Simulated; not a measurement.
# Li4Cu2Ge2, LDA: a self-consistent calculation at fixed positions

Program: an electronic-structure code (development build), plane waves with its own PAW datasets. The cell is a known structure type with other elements put in, at an estimated volume. It was generated, and needn't be a real material.

## Input

Lengths are in Å, energies in eV and positions fractional. Keys for the starting density, mixing and convergence are left out.

```yaml
crystal:
  lattice:
    - [3.0050863, 6.0101726, 3.0050863]
    - [3.0050863, 0.0, 3.0050863]
    - [-3.0050863, 0.0, 3.0050863]
  atoms:
    - { symbol: Li, position: [0.0, 0.5, 0.5], spin: 0.0 }
    - { symbol: Li, position: [0.5, 0.5, 0.0], spin: 0.0 }
    - { symbol: Cu, position: [0.25, 0.75, 0.5], spin: 1.0 }
    - { symbol: Cu, position: [0.75, 0.75, 0.0], spin: 1.0 }
    - { symbol: Li, position: [0.25, 0.25, 0.0], spin: 0.0 }
    - { symbol: Li, position: [0.75, 0.25, 0.5], spin: 0.0 }
    - { symbol: Ge, position: [0.0, 0.0, 0.0], spin: 0.0 }
    - { symbol: Ge, position: [0.5, 0.0, 0.5], spin: 0.0 }
kpoints:
  mp_grid: { grid: [3, 5, 4], shift: [0.0, 0.5, 0.5] }
magnetization:
  spin_polarized: true
scf:
  occupations: { method: fermi_dirac }
hamiltonian:
  pseudopotentials: { kind: paw }
  xc: lda
basis:
  ecutwfc: 420
```

## Result

- Free energy: -22352.1861 eV per cell, -2794.0233 eV per atom (its zero depends on the PAW datasets)
- Energy extrapolated to zero smearing: -22352.1546 eV per cell
- Valence electrons: 78
- k-points at the start of the run: 16
- Spin: collinear, with every site's spin moment under 0.01 μB

Electrons near each atom are the smooth valence density's integral over a sphere (radii in Å: Li 1.40, Cu 1.40, Ge 1.40). The spheres may overlap, only waves up to 11 Å⁻¹ are summed, and the values aren't ionic charges.

| Atom | Electrons |
|---|---|
| Li 1 | 2.92 |
| Li 2 | 2.92 |
| Cu 3 | 18.65 |
| Cu 4 | 18.65 |
| Li 5 | 3.00 |
| Li 6 | 3.00 |
| Ge 7 | 13.07 |
| Ge 8 | 13.07 |

Long-wave Fourier components of the smooth valence density, as its integral over the cell times exp(-iG·r), in electrons:

| h k l | d, Å | Re | Im |
|---|---|---|---|
| 0 1 0 | 3.470 | 16.9 | 26.9 |
| 1 0 1 | 3.470 | 16.9 | 26.9 |
| 1 0 -1 | 3.470 | 16.9 | 26.9 |
| 2 1 0 | 3.470 | 16.9 | -26.9 |
| 1 1 1 | 3.005 | -9.76 | 0.01 |
| 1 1 -1 | 3.005 | -9.76 | 0.01 |
| 2 0 0 | 3.005 | -9.77 | 0.01 |
| 3 1 1 | 2.125 | 45.0 | 0.00 |
| 0 0 2 | 2.125 | 45.0 | 0.00 |
| 1 -1 1 | 2.125 | 45.0 | -0.01 |
| 1 -1 -1 | 2.125 | 45.0 | -0.01 |
| 2 2 0 | 2.125 | 45.0 | 0.00 |
| 3 1 -1 | 2.125 | 45.0 | 0.00 |
| 0 1 2 | 1.812 | 10.5 | 18.0 |

This state isn't known to be the ground state.
